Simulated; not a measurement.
# Re2Mn4O16CuP2, a composed functional: a self-consistent calculation at fixed positions

Program: an electronic-structure code (development build), plane waves with its own PAW datasets. The cell is a stack of two films. It was generated, and needn't be a real material.

## Input

Lengths are in Å, energies in eV and positions fractional. Keys for the starting density, mixing and convergence are left out.

```yaml
crystal:
  lattice:
    - [6.797116, 0.000768, -0.027852]
    - [0.217603, 4.817602, 0.011902]
    - [-0.035517, 0.023067, 8.684252]
  atoms:
    - { symbol: Re, position: [0.148557, 0.802369, 0.18671], spin: 2.0 }
    - { symbol: Re, position: [0.9606, 0.318807, 0.033915], spin: 2.0 }
    - { symbol: Mn, position: [0.661749, 0.81424, 0.186115], spin: 4.5 }
    - { symbol: Mn, position: [0.456472, 0.343507, 0.028095], spin: 4.5 }
    - { symbol: O, position: [0.035199, 0.492342, 0.257236] }
    - { symbol: O, position: [0.207007, 0.140388, 0.05504] }
    - { symbol: O, position: [0.662426, 0.601682, 0.421141] }
    - { symbol: O, position: [0.899346, 0.003241, 0.150375] }
    - { symbol: O, position: [0.170141, 0.952801, 0.391311] }
    - { symbol: O, position: [0.38405, 0.663672, 0.149634] }
    - { symbol: O, position: [0.534944, 0.168932, 0.272687] }
    - { symbol: O, position: [0.738812, 0.4474, 0.072304] }
    - { symbol: Cu, position: [0.243622, 0.743246, 0.915037], spin: 1.0 }
    - { symbol: Mn, position: [0.864011, 0.363546, 0.784124], spin: 4.5 }
    - { symbol: Mn, position: [0.379839, 0.75566, 0.557873], spin: 4.5 }
    - { symbol: P, position: [0.869677, 0.862262, 0.591482] }
    - { symbol: P, position: [0.381317, 0.276775, 0.750362] }
    - { symbol: O, position: [0.915923, 0.181286, 0.596942] }
    - { symbol: O, position: [0.325488, 0.939569, 0.761452] }
    - { symbol: O, position: [0.045214, 0.698092, 0.531885] }
    - { symbol: O, position: [0.186914, 0.449681, 0.830178] }
    - { symbol: O, position: [0.664237, 0.806508, 0.494739] }
    - { symbol: O, position: [0.574479, 0.302498, 0.852858] }
    - { symbol: O, position: [0.813502, 0.79133, 0.73451] }
    - { symbol: O, position: [0.426462, 0.332417, 0.598473] }
kpoints:
  mp_grid: { grid: [3, 4, 2], shift: [0.0, 0.5, 0.0] }
magnetization:
  spin_polarized: true
scf:
  occupations: { method: fermi_dirac, width: 0.0704 }
hamiltonian:
  pseudopotentials: { kind: paw }
  xc: { exchange: { slater: 0.41, rpw86: 0.59 }, correlation: pbe }
basis:
  ecutwfc: 420
```

## Result

- Free energy: -54123.6698 eV per cell, -2164.9468 eV per atom (its zero depends on the PAW datasets)
- Energy extrapolated to zero smearing: -54123.6027 eV per cell
- Valence electrons: 215
- k-points at the start of the run: 12
- Spin: collinear

Electrons near each atom are the smooth valence density's integral over a sphere (radii in Å: Re 1.40, Mn 1.40, O 0.95, Cu 1.40, P 1.39). The spheres may overlap, only waves up to 11 Å⁻¹ are summed, and the values aren't ionic charges. The spin moments are the program's own, from other spheres that don't overlap.

| Atom | Electrons | Spin moment, μB |
|---|---|---|
| Re 1 | 14.95 | 0.07 |
| Re 2 | 15.20 | -0.14 |
| Mn 3 | 14.54 | 3.08 |
| Mn 4 | 15.42 | -2.92 |
| O 5 | 5.66 | -0.03 |
| O 6 | 5.86 | 0.00 |
| O 7 | 6.20 | -0.01 |
| O 8 | 5.86 | 0.00 |
| O 9 | 5.52 | -0.04 |
| O 10 | 5.88 | -0.03 |
| O 11 | 5.41 | -0.02 |
| O 12 | 5.98 | 0.02 |
| Cu 13 | 20.19 | 0.02 |
| Mn 14 | 14.82 | 2.78 |
| Mn 15 | 14.26 | -3.82 |
| P 16 | 10.40 | 0.00 |
| P 17 | 9.25 | 0.00 |
| O 18 | 5.83 | 0.05 |
| O 19 | 5.88 | -0.04 |
| O 20 | 5.86 | -0.03 |
| O 21 | 5.91 | -0.02 |
| O 22 | 6.45 | -0.03 |
| O 23 | 5.97 | -0.05 |
| O 24 | 6.10 | 0.02 |
| O 25 | 6.02 | -0.04 |

Long-wave Fourier components of the smooth valence density, as its integral over the cell times exp(-iG·r), in electrons:

| h k l | d, Å | Re | Im |
|---|---|---|---|
| 0 0 1 | 8.684 | 31.9 | 0.72 |
| 1 0 0 | 6.790 | 0.00 | -15.2 |
| 1 0 -1 | 5.371 | -0.54 | -13.8 |
| 1 0 1 | 5.327 | 12.5 | -10.9 |
| 0 1 0 | 4.817 | -11.9 | 19.6 |
| 0 0 2 | 4.342 | 6.20 | -24.4 |
| 0 1 1 | 4.222 | 0.14 | -36.1 |
| 0 1 -1 | 4.203 | -30.2 | -11.3 |
| 1 1 0 | 4.016 | 23.6 | -10.4 |
| 1 -1 0 | 3.848 | -20.5 | -2.02 |
| 1 0 -2 | 3.672 | -21.0 | -17.0 |
| 1 1 -1 | 3.646 | 8.48 | -4.59 |
| 1 1 1 | 3.644 | 16.3 | 11.6 |
| 1 0 2 | 3.644 | 1.57 | -14.4 |

This state isn't known to be the ground state.
